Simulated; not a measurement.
# O14Be8Te2, r2SCAN: a self-consistent calculation at fixed positions

Program: an electronic-structure code (development build), plane waves with its own PAW datasets. The cell is strained, with displaced atoms. It was generated, and needn't be a real material.

## Input

Lengths are in Å, energies in eV and positions fractional. Keys for the starting density, mixing and convergence are left out.

```yaml
crystal:
  lattice:
    - [-3.80076, 0.035876, 3.797784]
    - [3.709598, -0.004068, 3.706623]
    - [-0.039944, 7.51047, 0.031808]
  atoms:
    - { symbol: O, position: [0.980117, 0.51096, 0.780259] }
    - { symbol: O, position: [0.469637, 0.008616, 0.254534] }
    - { symbol: O, position: [0.222387, 0.749419, 0.49473] }
    - { symbol: O, position: [0.757449, 0.197561, 0.999115] }
    - { symbol: O, position: [0.001906, 0.990678, 0.732785] }
    - { symbol: O, position: [0.499074, 0.514344, 0.250237] }
    - { symbol: O, position: [0.241454, 0.749483, 0.99682] }
    - { symbol: O, position: [0.745774, 0.238537, 0.505614] }
    - { symbol: O, position: [0.999068, 0.981253, 0.271708] }
    - { symbol: O, position: [0.511628, 0.47851, 0.765096] }
    - { symbol: O, position: [0.224042, 0.236178, 0.522107] }
    - { symbol: O, position: [0.70154, 0.717673, 0.995338] }
    - { symbol: O, position: [0.25147, 0.260342, 0.027862] }
    - { symbol: O, position: [0.736009, 0.768515, 0.505373] }
    - { symbol: Be, position: [0.012689, 0.266322, 0.644048] }
    - { symbol: Be, position: [0.482933, 0.780969, 0.133649] }
    - { symbol: Be, position: [0.237555, 0.510052, 0.858448] }
    - { symbol: Be, position: [0.72444, 0.009912, 0.369634] }
    - { symbol: Be, position: [0.239805, 0.00321, 0.349917] }
    - { symbol: Be, position: [0.772124, 0.522202, 0.868507] }
    - { symbol: Be, position: [0.020648, 0.749359, 0.626525] }
    - { symbol: Be, position: [0.510201, 0.225823, 0.123255] }
    - { symbol: Te, position: [0.99272, 0.00345, 0.983866] }
    - { symbol: Te, position: [0.493657, 0.504006, 0.534157] }
kpoints:
  mp_grid: { grid: [4, 4, 3], shift: [0.5, 0.0, 0.0] }
magnetization:
  spin_polarized: false
scf:
  occupations: { method: methfessel_paxton, width: 0.229 }
  lower_state_search: "off"
hamiltonian:
  pseudopotentials: { kind: paw }
  xc: r2scan
basis:
  ecutwfc: 500
```

## Result

- Free energy: -22707.6761 eV per cell, -946.1532 eV per atom (its zero depends on the PAW datasets)
- Energy extrapolated to zero smearing: -22707.6761 eV per cell
- Valence electrons: 132
- k-points at the start of the run: 24
- Spin: not polarised

Electrons near each atom are the smooth valence density's integral over a sphere (radii in Å: O 0.95, Be 1.31, Te 1.40). The spheres may overlap, only waves up to 11 Å⁻¹ are summed, and the values aren't ionic charges.

| Atom | Electrons |
|---|---|
| O 1 | 6.16 |
| O 2 | 6.16 |
| O 3 | 5.93 |
| O 4 | 6.14 |
| O 5 | 6.01 |
| O 6 | 5.78 |
| O 7 | 5.91 |
| O 8 | 5.88 |
| O 9 | 5.90 |
| O 10 | 6.05 |
| O 11 | 5.90 |
| O 12 | 5.92 |
| O 13 | 5.86 |
| O 14 | 5.88 |
| Be 15 | 5.03 |
| Be 16 | 5.05 |
| Be 17 | 4.61 |
| Be 18 | 4.68 |
| Be 19 | 5.71 |
| Be 20 | 6.48 |
| Be 21 | 5.21 |
| Be 22 | 4.78 |
| Te 23 | 15.75 |
| Te 24 | 15.31 |

Long-wave Fourier components of the smooth valence density, as the integral over the cell of the density times exp(-iG·r), in electrons:

| h k l | d, Å | Re | Im |
|---|---|---|---|
| 0 0 1 | 7.510 | 0.34 | 4.43 |
| 1 0 0 | 5.373 | 0.29 | -0.38 |
| 0 1 0 | 5.244 | 2.12 | 1.27 |
| 1 0 1 | 4.398 | 14.9 | 13.1 |
| 1 0 -1 | 4.342 | 20.3 | -11.2 |
| 0 1 -1 | 4.303 | 16.0 | 14.2 |
| 0 1 1 | 4.296 | 17.0 | -14.8 |
| 0 0 2 | 3.755 | 29.5 | -1.82 |
| 1 -1 0 | 3.754 | 31.0 | 0.82 |
| 1 1 0 | 3.751 | 31.2 | 0.04 |
| 1 -1 1 | 3.372 | -0.50 | 4.52 |
| 1 1 1 | 3.367 | -1.79 | 2.31 |
| 1 1 -1 | 3.345 | -0.55 | -3.90 |
| 1 -1 -1 | 3.344 | -1.69 | -1.81 |

This state isn't known to be the ground state.
